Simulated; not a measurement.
# La3NAl, a composed functional: a self-consistent calculation at fixed positions

Program: an electronic-structure code (development build), plane waves with its own PAW datasets. The cell is a known structure type with other elements put in, at an estimated volume, with no exact symmetry. It was generated, and needn't be a real material.

## Input

Lengths are in Å, energies in eV and positions fractional. Keys for the starting density, mixing and convergence are left out.

```yaml
crystal:
  lattice:
    - [4.90035878, 0.02602332, -0.04432865]
    - [0.02602332, 4.99662757, -0.02755646]
    - [-0.04432865, -0.02755646, 4.84152149]
  atoms:
    - { symbol: La, position: [0.511382, 0.486483, 0.000304] }
    - { symbol: La, position: [0.994841, 0.50086, 0.491463] }
    - { symbol: La, position: [0.492712, 0.009349, 0.498519] }
    - { symbol: "N", position: [0.497935, 0.509867, 0.508276] }
    - { symbol: Al, position: [0.016418, 0.993527, 0.003474] }
kpoints:
  mp_grid: { grid: [4, 4, 4], shift: [0.0, 0.5, 0.5] }
magnetization:
  spin_polarized: false
scf:
  occupations: { method: fermi_dirac }
  lower_state_search: "off"
hamiltonian:
  pseudopotentials: { kind: paw }
  xc: { exchange: b88, correlation: pbe }
basis:
  ecutwfc: 420
```

## Result

- Free energy: -19751.9450 eV per cell, -3950.3890 eV per atom (its zero depends on the PAW datasets)
- Energy extrapolated to zero smearing: -19751.9104 eV per cell
- Valence electrons: 41
- k-points at the start of the run: 32
- Spin: not polarised

Electrons near each atom are the smooth valence density's integral over a sphere (radii in Å: La 1.40, N 1.02, Al 1.40). The spheres may overlap, only waves up to 11 Å⁻¹ are summed, and the values aren't ionic charges.

| Atom | Electrons |
|---|---|
| La 1 | 8.42 |
| La 2 | 8.40 |
| La 3 | 8.37 |
| N 4 | 4.94 |
| Al 5 | 1.94 |

Long-wave Fourier components of the smooth valence density, as its integral over the cell times exp(-iG·r), in electrons:

| h k l | d, Å | Re | Im |
|---|---|---|---|
| 0 1 0 | 4.996 | -10.0 | -0.67 |
| 1 0 0 | 4.900 | -9.95 | 0.18 |
| 0 0 1 | 4.841 | -9.88 | -0.28 |
| 1 1 0 | 3.516 | -0.24 | -0.26 |
| 0 1 -1 | 3.496 | -0.23 | -0.37 |
| 1 -1 0 | 3.480 | -0.27 | -1.33 |
| 1 0 -1 | 3.475 | -0.26 | 0.81 |
| 0 1 1 | 3.458 | -0.24 | -0.35 |
| 1 0 1 | 3.413 | -0.21 | -0.06 |
| 1 1 -1 | 2.874 | 8.11 | -0.16 |
| 1 -1 -1 | 2.833 | 7.79 | -0.73 |
| 1 -1 1 | 2.819 | 7.64 | 0.04 |
| 1 1 1 | 2.817 | 7.71 | 0.61 |
| 0 2 0 | 2.498 | 11.3 | -0.23 |

This state isn't known to be the ground state.
